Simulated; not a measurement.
# Si9K3, RPBE: a self-consistent calculation at fixed positions

Program: an electronic-structure code (development build), plane waves with its own PAW datasets. The cell is a known structure type with other elements put in, at an estimated volume. It was generated, and needn't be a real material.

## Input

Lengths are in Å, energies in eV and positions fractional. Keys for the starting density, mixing and convergence are left out.

```yaml
crystal:
  lattice:
    - [0.0, 6.152196, 0.0]
    - [6.152196, 0.0, 0.0]
    - [3.076098, 3.076098, -7.251222]
  atoms:
    - { symbol: Si, position: [0.3931, 0.6985, 0.2138] }
    - { symbol: Si, position: [0.3015, 0.6069, 0.7862] }
    - { symbol: Si, position: [0.3931, 0.0877, 0.2138] }
    - { symbol: Si, position: [0.9123, 0.6069, 0.7862] }
    - { symbol: Si, position: [0.2217, 0.428, 0.5566] }
    - { symbol: Si, position: [0.572, 0.7783, 0.4434] }
    - { symbol: Si, position: [0.2217, 0.0154, 0.5566] }
    - { symbol: Si, position: [0.9846, 0.7783, 0.4434] }
    - { symbol: K, position: [0.8725, 0.3725, 0.255] }
    - { symbol: K, position: [0.6275, 0.1275, 0.745] }
    - { symbol: K, position: [0.0, 0.0, 0.0] }
    - { symbol: Si, position: [0.5, 0.5, 0.0] }
kpoints:
  mp_grid: { grid: [3, 3, 3], shift: [0.0, 0.0, 0.0] }
magnetization:
  spin_polarized: false
scf:
  occupations: { method: fermi_dirac }
  lower_state_search: "off"
hamiltonian:
  pseudopotentials: { kind: paw }
  xc: rpbe
basis:
  ecutwfc: 420
```

## Result

- Free energy: -10372.0761 eV per cell, -864.3397 eV per atom (its zero depends on the PAW datasets)
- Energy extrapolated to zero smearing: -10371.9897 eV per cell
- Valence electrons: 63
- k-points at the start of the run: 6
- Spin: not polarised

Electrons near each atom are the smooth valence density's integral over a sphere (radii in Å: Si 1.40, K 1.40). The spheres may overlap, only waves up to 11 Å⁻¹ are summed, and the values aren't ionic charges.

| Atom | Electrons |
|---|---|
| Si 1 | 3.31 |
| Si 2 | 3.31 |
| Si 3 | 3.31 |
| Si 4 | 3.31 |
| Si 5 | 3.20 |
| Si 6 | 3.20 |
| Si 7 | 3.20 |
| Si 8 | 3.20 |
| K 9 | 7.86 |
| K 10 | 7.86 |
| K 11 | 7.86 |
| Si 12 | 3.37 |

Long-wave Fourier components of the smooth valence density, as its integral over the cell times exp(-iG·r), in electrons:

| h k l | d, Å | Re | Im |
|---|---|---|---|
| 0 0 1 | 7.251 | 1.36 | 0.00 |
| 0 1 0 | 5.664 | 2.82 | -1.76 |
| 0 1 1 | 5.664 | 2.82 | 1.76 |
| 1 0 0 | 5.664 | 2.82 | 1.76 |
| 1 0 1 | 5.664 | 2.82 | -1.76 |
| 1 1 1 | 4.350 | -4.81 | 0.00 |
| 1 -1 0 | 4.350 | -4.81 | 0.00 |
| 0 1 2 | 3.801 | 2.90 | 5.94 |
| 0 1 -1 | 3.801 | 2.90 | -5.94 |
| 1 0 2 | 3.801 | 2.90 | -5.94 |
| 1 0 -1 | 3.801 | 2.90 | 5.94 |
| 1 1 0 | 3.730 | 5.69 | 0.00 |
| 1 1 2 | 3.730 | 5.69 | 0.00 |
| 1 -1 1 | 3.730 | 5.69 | 0.00 |

This state isn't known to be the ground state.
